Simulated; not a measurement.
# YGa, PBE: a self-consistent calculation at fixed positions

Program: an electronic-structure code (development build), plane waves with its own PAW datasets. The cell is a known structure type with other elements put in, at an estimated volume. It was generated, and needn't be a real material.

## Input

Lengths are in Å, energies in eV and positions fractional. Keys for the starting density, mixing and convergence are left out.

```yaml
crystal:
  lattice:
    - [0.0, 2.871116, 2.871116]
    - [2.871116, 0.0, 2.871116]
    - [2.871116, 2.871116, 0.0]
  atoms:
    - { symbol: "Y", position: [0.5, 0.5, 0.5] }
    - { symbol: Ga, position: [0.0, 0.0, 0.0] }
kpoints:
  mp_grid: { grid: [5, 5, 5], shift: [0.0, 0.0, 0.0] }
magnetization:
  spin_polarized: false
scf:
  occupations: { method: fermi_dirac }
  lower_state_search: "off"
hamiltonian:
  pseudopotentials: { kind: paw }
  xc: pbe
basis:
  ecutwfc: 420
```

## Result

- Free energy: -7632.2476 eV per cell, -3816.1238 eV per atom (its zero depends on the PAW datasets)
- Energy extrapolated to zero smearing: -7632.1939 eV per cell
- Valence electrons: 24
- k-points at the start of the run: 10
- Spin: not polarised

Electrons near each atom are the smooth valence density's integral over a sphere (radii in Å: Y 1.40, Ga 1.40). The spheres may overlap, only waves up to 11 Å⁻¹ are summed, and the values aren't ionic charges.

| Atom | Electrons |
|---|---|
| Y 1 | 8.87 |
| Ga 2 | 12.13 |

Long-wave Fourier components of the smooth valence density, as its integral over the cell times exp(-iG·r), in electrons:

| h k l | d, Å | Re | Im |
|---|---|---|---|
| 0 0 1 | 3.315 | 3.75 | 0.00 |
| 0 1 0 | 3.315 | 3.75 | 0.00 |
| 1 0 0 | 3.315 | 3.75 | 0.00 |
| 1 1 1 | 3.315 | 3.75 | 0.00 |
| 0 1 1 | 2.871 | 13.7 | 0.00 |
| 1 0 1 | 2.871 | 13.7 | 0.00 |
| 1 1 0 | 2.871 | 13.7 | 0.00 |
| 0 1 -1 | 2.030 | 9.96 | 0.00 |
| 1 0 -1 | 2.030 | 9.96 | 0.00 |
| 1 1 2 | 2.030 | 9.96 | 0.00 |
| 1 2 1 | 2.030 | 9.96 | 0.00 |
| 1 -1 0 | 2.030 | 9.96 | 0.00 |
| 2 1 1 | 2.030 | 9.96 | 0.00 |
| 0 1 2 | 1.731 | 4.07 | 0.00 |

This state isn't known to be the ground state.
